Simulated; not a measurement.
# O3TbCr, PBE: a self-consistent calculation at fixed positions

Program: an electronic-structure code (development build), plane waves with its own PAW datasets. The cell is a known structure type with other elements put in, at an estimated volume. It was generated, and needn't be a real material.

## Input

Lengths are in Å, energies in eV and positions fractional. Keys for the starting density, mixing and convergence are left out.

```yaml
crystal:
  lattice:
    - [3.859555, 0.0, 0.0]
    - [0.0, 3.859555, 0.0]
    - [0.0, 0.0, 3.859555]
  atoms:
    - { symbol: O, position: [0.5, 0.5, 0.0] }
    - { symbol: O, position: [0.0, 0.5, 0.5] }
    - { symbol: O, position: [0.5, 0.0, 0.5] }
    - { symbol: Tb, position: [0.0, 0.0, 0.0] }
    - { symbol: Cr, position: [0.5, 0.5, 0.5] }
kpoints:
  mp_grid: { grid: [5, 5, 5], shift: [0.5, 0.5, 0.5] }
magnetization:
  spin_polarized: false
scf:
  occupations: { method: fermi_dirac }
  lower_state_search: "off"
hamiltonian:
  pseudopotentials: { kind: paw }
  xc: pbe
basis:
  ecutwfc: 420
```

## Result

- Free energy: -15023.3314 eV per cell, -3004.6663 eV per atom (its zero depends on the PAW datasets)
- Energy extrapolated to zero smearing: -15022.8809 eV per cell
- Valence electrons: 51
- k-points at the start of the run: 10
- Spin: not polarised

Electrons near each atom are the smooth valence density's integral over a sphere (radii in Å: O 0.95, Tb 1.40, Cr 1.40). The spheres may overlap, only waves up to 11 Å⁻¹ are summed, and the values aren't ionic charges.

| Atom | Electrons |
|---|---|
| O 1 | 5.70 |
| O 2 | 5.70 |
| O 3 | 5.70 |
| Tb 4 | 16.72 |
| Cr 5 | 14.58 |

Long-wave Fourier components of the smooth valence density, as the integral over the cell of the density times exp(-iG·r), in electrons:

| h k l | d, Å | Re | Im |
|---|---|---|---|
| 0 0 1 | 3.860 | -2.04 | 0.00 |
| 0 1 0 | 3.860 | -2.04 | 0.00 |
| 1 0 0 | 3.860 | -2.04 | 0.00 |
| 0 1 1 | 2.729 | 15.3 | 0.00 |
| 0 1 -1 | 2.729 | 15.3 | 0.00 |
| 1 0 1 | 2.729 | 15.3 | 0.00 |
| 1 0 -1 | 2.729 | 15.3 | 0.00 |
| 1 1 0 | 2.729 | 15.3 | 0.00 |
| 1 -1 0 | 2.729 | 15.3 | 0.00 |
| 1 1 1 | 2.228 | 11.9 | 0.00 |
| 1 1 -1 | 2.228 | 11.9 | 0.00 |
| 1 -1 1 | 2.228 | 11.9 | 0.00 |
| 1 -1 -1 | 2.228 | 11.9 | 0.00 |
| 0 0 2 | 1.930 | 22.2 | 0.00 |

This state isn't known to be the ground state. Spin polarisation was switched off, and a magnetic state may lie much lower.
